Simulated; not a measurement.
# La4Cd4As6, r2SCAN: a self-consistent calculation at fixed positions

Program: an electronic-structure code (development build), plane waves with its own PAW datasets. The cell is a known structure type with other elements put in, at an estimated volume. It was generated, and needn't be a real material.

## Input

Lengths are in Å, energies in eV and positions fractional. Keys for the starting density, mixing and convergence are left out.

```yaml
crystal:
  lattice:
    - [0.0, 4.414168, 0.0]
    - [8.315857, -2.207084, 0.0]
    - [-0.986263, 2.207084, -9.896347]
  atoms:
    - { symbol: La, position: [0.26674, 0.86919, 0.33571] }
    - { symbol: La, position: [0.73326, 0.13081, 0.66429] }
    - { symbol: La, position: [0.39395, 0.73768, 0.94978] }
    - { symbol: La, position: [0.60605, 0.26232, 0.05022] }
    - { symbol: Cd, position: [0.04012, 0.76594, 0.6857] }
    - { symbol: Cd, position: [0.95988, 0.23406, 0.3143] }
    - { symbol: Cd, position: [0.41019, 0.47324, 0.65286] }
    - { symbol: Cd, position: [0.58981, 0.52676, 0.34714] }
    - { symbol: As, position: [0.07743, 0.02999, 0.87513] }
    - { symbol: As, position: [0.92257, 0.97001, 0.12487] }
    - { symbol: As, position: [0.15341, 0.50649, 0.19967] }
    - { symbol: As, position: [0.84659, 0.49351, 0.80033] }
    - { symbol: As, position: [0.38709, 0.2341, 0.45992] }
    - { symbol: As, position: [0.61291, 0.7659, 0.54008] }
kpoints:
  mp_grid: { grid: [4, 2, 2], shift: [0.0, 0.0, 0.5] }
magnetization:
  spin_polarized: false
scf:
  occupations: { method: gaussian, width: 0.0884 }
  lower_state_search: "off"
hamiltonian:
  pseudopotentials: { kind: paw }
  xc: r2scan
basis:
  ecutwfc: 500
```

## Result

- Free energy: -87331.3407 eV per cell, -6237.9529 eV per atom (its zero depends on the PAW datasets)
- Energy extrapolated to zero smearing: -87331.3261 eV per cell
- Valence electrons: 214
- k-points at the start of the run: 8
- Spin: not polarised

Electrons near each atom are the smooth valence density's integral over a sphere (radii in Å: La 1.40, Cd 1.40, As 1.40). The spheres may overlap, only waves up to 11 Å⁻¹ are summed, and the values aren't ionic charges.

| Atom | Electrons |
|---|---|
| La 1 | 8.18 |
| La 2 | 8.18 |
| La 3 | 8.13 |
| La 4 | 8.13 |
| Cd 5 | 18.88 |
| Cd 6 | 18.88 |
| Cd 7 | 18.85 |
| Cd 8 | 18.85 |
| As 9 | 14.11 |
| As 10 | 14.11 |
| As 11 | 14.21 |
| As 12 | 14.21 |
| As 13 | 14.25 |
| As 14 | 14.25 |

Long-wave Fourier components of the smooth valence density, as its integral over the cell times exp(-iG·r), in electrons:

| h k l | d, Å | Re | Im |
|---|---|---|---|
| 0 0 1 | 9.896 | -26.9 | 0.00 |
| 0 1 0 | 8.275 | -19.6 | 0.00 |
| 0 1 -1 | 6.683 | 44.6 | 0.00 |
| 0 1 1 | 6.059 | -4.95 | 0.00 |
| 0 0 2 | 4.948 | -28.7 | 0.00 |
| 0 1 -2 | 4.445 | 6.44 | 0.00 |
| 1 0 0 | 4.191 | 9.79 | 0.00 |
| 1 -1 1 | 4.191 | 9.79 | 0.00 |
| 1 0 1 | 4.148 | 30.2 | 0.00 |
| 1 -1 0 | 4.148 | 30.2 | 0.00 |
| 0 2 0 | 4.137 | 8.77 | 0.00 |
| 0 1 2 | 4.073 | 44.8 | 0.00 |
| 0 2 -1 | 3.959 | 30.4 | 0.00 |
| 0 2 1 | 3.689 | 28.4 | 0.00 |

This state isn't known to be the ground state.
